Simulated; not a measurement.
# Er2Bi2Te6Zn2, PBE: a self-consistent calculation at fixed positions

Program: an electronic-structure code (development build), plane waves with its own PAW datasets. The cell is a known structure type with other elements put in, then strained and with its atoms displaced. It was generated, and needn't be a real material.

## Input

Lengths are in Å, energies in eV and positions fractional. Keys for the starting density, mixing and convergence are left out.

```yaml
crystal:
  lattice:
    - [4.029801, 0.014118, 0.083684]
    - [1.98778, -8.065263, 0.202024]
    - [-0.220714, 0.219923, -11.082341]
  atoms:
    - { symbol: Er, position: [0.993081, 0.001031, 0.990621] }
    - { symbol: Er, position: [0.989043, 0.996791, 0.505286] }
    - { symbol: Bi, position: [0.71373, 0.527635, 0.749636] }
    - { symbol: Bi, position: [0.305203, 0.458066, 0.243623] }
    - { symbol: Te, position: [0.365899, 0.234531, 0.931925] }
    - { symbol: Te, position: [0.596753, 0.796226, 0.434941] }
    - { symbol: Te, position: [0.6576, 0.751135, 0.056914] }
    - { symbol: Te, position: [0.453519, 0.228623, 0.555608] }
    - { symbol: Te, position: [0.091334, 0.915853, 0.751866] }
    - { symbol: Te, position: [0.931973, 0.10024, 0.252412] }
    - { symbol: Zn, position: [0.494369, 0.086152, 0.740669] }
    - { symbol: Zn, position: [0.508772, 0.909901, 0.262963] }
kpoints:
  mp_grid: { grid: [5, 3, 2], shift: [0.5, 0.5, 0.0] }
magnetization:
  spin_polarized: false
scf:
  occupations: { method: fermi_dirac }
  lower_state_search: "off"
hamiltonian:
  pseudopotentials: { kind: paw }
  xc: pbe
basis:
  ecutwfc: 420
```

## Result

- Free energy: -97483.1393 eV per cell, -8123.5949 eV per atom (its zero depends on the PAW datasets)
- Energy extrapolated to zero smearing: -97482.5161 eV per cell
- Valence electrons: 194
- k-points at the start of the run: 16
- Spin: not polarised

Electrons near each atom are the smooth valence density's integral over a sphere (radii in Å: Er 1.40, Bi 1.40, Te 1.40, Zn 1.40). The spheres may overlap, only waves up to 11 Å⁻¹ are summed, and the values aren't ionic charges.

| Atom | Electrons |
|---|---|
| Er 1 | 20.23 |
| Er 2 | 20.44 |
| Bi 3 | 12.55 |
| Bi 4 | 12.56 |
| Te 5 | 14.27 |
| Te 6 | 14.54 |
| Te 7 | 14.17 |
| Te 8 | 14.32 |
| Te 9 | 14.42 |
| Te 10 | 14.29 |
| Zn 11 | 11.88 |
| Zn 12 | 11.90 |

Long-wave Fourier components of the smooth valence density, as its integral over the cell times exp(-iG·r), in electrons:

| h k l | d, Å | Re | Im |
|---|---|---|---|
| 0 0 1 | 11.069 | -1.33 | 2.12 |
| 0 1 0 | 8.067 | 66.0 | -2.31 |
| 0 1 -1 | 6.647 | -17.5 | -1.51 |
| 0 1 1 | 6.399 | 5.46 | 2.62 |
| 0 0 2 | 5.534 | 4.63 | 3.65 |
| 0 1 -2 | 4.651 | 24.8 | -3.09 |
| 0 1 2 | 4.481 | 22.9 | 7.13 |
| 0 2 0 | 4.034 | 26.2 | 2.60 |
| 1 0 0 | 3.915 | -5.21 | 5.23 |
| 1 1 0 | 3.900 | 8.42 | 3.11 |
| 0 2 -1 | 3.840 | -11.0 | -9.53 |
| 0 2 1 | 3.742 | 6.85 | -1.11 |
| 1 1 -1 | 3.736 | -0.41 | -6.05 |
| 1 0 -1 | 3.726 | 3.44 | -3.52 |

This state isn't known to be the ground state.
